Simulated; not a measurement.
# Sr2Pd2Sn6, revPBE with spin-orbit coupling: a self-consistent calculation at fixed positions

Program: an electronic-structure code (development build), plane waves with its own PAW datasets. The cell is strained, with displaced atoms. It was generated, and needn't be a real material.

## Input

Lengths are in Å, energies in eV and positions fractional. Keys for the starting density, mixing and convergence are left out.

```yaml
crystal:
  lattice:
    - [-2.343029, 2.37485, 5.541177]
    - [4.734433, -2.0e-06, 0.020635]
    - [2.343024, 7.07111, -5.518385]
  atoms:
    - { symbol: Sr, position: [0.000555, 0.993502, 0.985211] }
    - { symbol: Sr, position: [0.489842, 8.8e-05, 0.499695] }
    - { symbol: Pd, position: [0.478787, 0.653704, 0.170671] }
    - { symbol: Pd, position: [0.94503, 0.621278, 0.681807] }
    - { symbol: Sn, position: [0.11759, 0.218308, 0.629372] }
    - { symbol: Sn, position: [0.618435, 0.222052, 0.128581] }
    - { symbol: Sn, position: [0.387407, 0.765092, 0.882118] }
    - { symbol: Sn, position: [0.863344, 0.75997, 0.375991] }
    - { symbol: Sn, position: [0.127907, 0.41236, 0.294285] }
    - { symbol: Sn, position: [0.619759, 0.403429, 0.79077] }
kpoints:
  mp_grid: { grid: [3, 4, 2], shift: [0.5, 0.0, 0.0] }
magnetization:
  noncollinear: true
  spin_orbit: true
scf:
  occupations: { method: gaussian, width: 0.1968 }
hamiltonian:
  pseudopotentials: { kind: paw_fr }
  xc: revpbe
basis:
  ecutwfc: 420
```

## Result

- Free energy: -57259.4171 eV per cell, -5725.9417 eV per atom (its zero depends on the PAW datasets)
- Energy extrapolated to zero smearing: -57259.3954 eV per cell
- Valence electrons: 140
- k-points at the start of the run: 14
- Spin: spinor wavefunctions, with every site's spin moment under 0.01 μB

Electrons near each atom are the smooth valence density's integral over a sphere (radii in Å: Sr 1.40, Pd 1.40, Sn 1.40). The spheres may overlap, only waves up to 11 Å⁻¹ are summed, and the values aren't ionic charges.

| Atom | Electrons |
|---|---|
| Sr 1 | 8.02 |
| Sr 2 | 8.03 |
| Pd 3 | 17.61 |
| Pd 4 | 17.52 |
| Sn 5 | 12.31 |
| Sn 6 | 12.38 |
| Sn 7 | 12.37 |
| Sn 8 | 12.34 |
| Sn 9 | 12.33 |
| Sn 10 | 12.46 |

Long-wave Fourier components of the smooth valence density, as its integral over the cell times exp(-iG·r), in electrons:

| h k l | d, Å | Re | Im |
|---|---|---|---|
| 0 0 1 | 8.676 | 1.14 | 1.11 |
| 1 0 0 | 5.836 | -2.41 | 3.65 |
| 1 0 -1 | 5.546 | -26.9 | -12.5 |
| 0 1 0 | 4.368 | -17.9 | 11.1 |
| 1 0 1 | 4.353 | -25.0 | 12.7 |
| 1 -1 -1 | 4.341 | -27.7 | 13.1 |
| 0 0 2 | 4.338 | -22.6 | -11.2 |
| 0 1 1 | 4.165 | 2.87 | 0.91 |
| 1 -1 0 | 4.153 | 0.96 | 0.01 |
| 1 0 -2 | 4.008 | -2.85 | -4.62 |
| 0 1 -1 | 3.682 | -1.30 | 2.86 |
| 1 -1 -2 | 3.658 | 0.23 | 0.44 |
| 1 -1 1 | 3.344 | 17.9 | 1.64 |
| 0 1 2 | 3.344 | 17.8 | 3.42 |

This state isn't known to be the ground state.
